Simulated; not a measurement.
# Pd3Nb3Ce3, PBE: a self-consistent calculation at fixed positions

Program: an electronic-structure code (development build), plane waves with its own PAW datasets. The cell is a known structure type with other elements put in, then strained and with its atoms displaced. It was generated, and needn't be a real material.

## Input

Lengths are in Å, energies in eV and positions fractional. Keys for the starting density, mixing and convergence are left out.

```yaml
crystal:
  lattice:
    - [7.626249, 0.205537, -0.066342]
    - [-3.635124, 6.602072, 0.152798]
    - [-0.033535, 0.069824, 3.631254]
  atoms:
    - { symbol: Pd, position: [0.983531, 0.992987, 0.512784] }
    - { symbol: Nb, position: [0.255382, 0.00916, 0.01844] }
    - { symbol: Nb, position: [0.760929, 0.769022, 0.011317] }
    - { symbol: Nb, position: [0.987522, 0.251291, 0.987244] }
    - { symbol: Pd, position: [0.335384, 0.660799, 0.98483] }
    - { symbol: Pd, position: [0.659139, 0.316163, 0.996167] }
    - { symbol: Ce, position: [0.556072, 0.986997, 0.504607] }
    - { symbol: Ce, position: [0.395769, 0.399739, 0.473846] }
    - { symbol: Ce, position: [0.002384, 0.587866, 0.522769] }
kpoints:
  mp_grid: { grid: [3, 3, 5], shift: [0.5, 0.0, 0.5] }
magnetization:
  spin_polarized: false
scf:
  occupations: { method: fermi_dirac, width: 0.0532 }
  lower_state_search: "off"
hamiltonian:
  pseudopotentials: { kind: paw }
  xc: pbe
basis:
  ecutwfc: 420
```

## Result

- Free energy: -54302.5391 eV per cell, -6033.6155 eV per atom (its zero depends on the PAW datasets)
- Energy extrapolated to zero smearing: -54302.4530 eV per cell
- Valence electrons: 129
- k-points at the start of the run: 23
- Spin: not polarised

Electrons near each atom are the smooth valence density's integral over a sphere (radii in Å: Pd 1.40, Nb 1.40, Ce 1.40). The spheres may overlap, only waves up to 11 Å⁻¹ are summed, and the values aren't ionic charges.

| Atom | Electrons |
|---|---|
| Pd 1 | 17.71 |
| Nb 2 | 11.37 |
| Nb 3 | 11.33 |
| Nb 4 | 11.33 |
| Pd 5 | 17.50 |
| Pd 6 | 17.46 |
| Ce 7 | 9.56 |
| Ce 8 | 9.48 |
| Ce 9 | 9.49 |

Long-wave Fourier components of the smooth valence density, as its integral over the cell times exp(-iG·r), in electrons:

| h k l | d, Å | Re | Im |
|---|---|---|---|
| 1 0 0 | 6.780 | 3.56 | -0.49 |
| 0 1 0 | 6.694 | 7.10 | -0.97 |
| 1 -1 0 | 6.472 | 2.90 | 1.75 |
| 1 1 0 | 3.945 | 22.2 | 0.58 |
| 2 -1 0 | 3.808 | 24.8 | 6.28 |
| 1 -2 0 | 3.763 | 26.3 | -8.34 |
| 0 0 1 | 3.629 | 19.6 | 1.84 |
| 2 0 0 | 3.390 | 4.56 | 6.61 |
| 0 2 0 | 3.347 | 0.61 | 1.37 |
| 0 1 1 | 3.242 | -12.9 | -2.48 |
| 2 -2 0 | 3.236 | 3.86 | 2.80 |
| 1 -1 -1 | 3.213 | -11.8 | 2.49 |
| 1 0 1 | 3.202 | -14.0 | 2.56 |
| 1 0 -1 | 3.197 | -13.5 | -1.53 |

This state isn't known to be the ground state.
